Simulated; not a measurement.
# F4Ni2Li2, r2SCAN +U: a self-consistent calculation at fixed positions

Program: an electronic-structure code (development build), plane waves with its own PAW datasets. The cell is a known structure type with other elements put in, at an estimated volume. It was generated, and needn't be a real material.

## Input

Lengths are in Å, energies in eV and positions fractional. Keys for the starting density, mixing and convergence are left out.

```yaml
crystal:
  lattice:
    - [0.0, 2.8147255, 0.0]
    - [2.62281244, -1.40736275, 0.0]
    - [-1.39228578, 2.8147255, -10.30622538]
  atoms:
    - { symbol: F, position: [0.278, 0.761, 0.1025] }
    - { symbol: F, position: [0.278, 0.761, 0.6025] }
    - { symbol: F, position: [0.722, 0.239, 0.3975] }
    - { symbol: F, position: [0.722, 0.239, 0.8975] }
    - { symbol: Ni, position: [0.0, 0.0, 0.0] }
    - { symbol: Ni, position: [0.0, 0.0, 0.5] }
    - { symbol: Li, position: [0.5, 0.5, 0.25] }
    - { symbol: Li, position: [0.5, 0.5, 0.75] }
kpoints:
  mp_grid: { grid: [7, 7, 2], shift: [0.5, 0.0, 0.0] }
magnetization:
  spin_polarized: true
scf:
  occupations: { method: fermi_dirac }
hamiltonian:
  pseudopotentials: { kind: paw }
  xc: r2scan
  hubbard:
    projectors: all-electron-ortho-atomic
    sites: [{ species: Ni, l: d, u_eff: 2.9 }]
basis:
  ecutwfc: 500
```

## Result

- Free energy: -15339.8159 eV per cell, -1917.4770 eV per atom (its zero depends on the PAW datasets)
- Energy extrapolated to zero smearing: -15339.7919 eV per cell
- Valence electrons: 70
- k-points at the start of the run: 50
- Spin: collinear
- Total spin moment of the cell: about 2.2 μB

Electrons near each atom are the smooth valence density's integral over a sphere (radii in Å: F 0.96, Ni 1.38, Li 1.40). The spheres may overlap, only waves up to 11 Å⁻¹ are summed, and the values aren't ionic charges. The spin moments are the program's own, from other spheres that don't overlap.

| Atom | Electrons | Spin moment, μB |
|---|---|---|
| F 1 | 6.81 | 0.03 |
| F 2 | 6.81 | 0.03 |
| F 3 | 6.81 | 0.03 |
| F 4 | 6.81 | 0.03 |
| Ni 5 | 18.30 | 1.00 |
| Ni 6 | 18.30 | 1.00 |
| Li 7 | 2.66 | 0.00 |
| Li 8 | 2.66 | 0.00 |

Long-wave Fourier components of the smooth valence density, as its integral over the cell times exp(-iG·r), in electrons:

| h k l | d, Å | Re | Im |
|---|---|---|---|
| 0 0 2 | 5.153 | 35.0 | 0.00 |
| 0 1 0 | 2.599 | 23.4 | 0.00 |
| 0 0 4 | 2.577 | 11.6 | 0.00 |
| 0 1 -2 | 2.457 | 9.86 | 0.00 |
| 1 0 0 | 2.442 | 18.1 | 0.00 |
| 1 -1 2 | 2.442 | 18.1 | 0.00 |
| 1 0 2 | 2.373 | 8.75 | 0.00 |
| 1 -1 0 | 2.373 | 8.75 | 0.00 |
| 0 1 2 | 2.205 | 43.1 | 0.00 |
| 1 0 -2 | 2.072 | 40.1 | 0.00 |
| 1 -1 4 | 2.072 | 40.1 | 0.00 |
| 0 1 -4 | 1.966 | 9.09 | 0.00 |
| 1 -1 -2 | 1.950 | 12.1 | 0.00 |
| 1 0 4 | 1.950 | 12.1 | 0.00 |

This state isn't known to be the ground state.
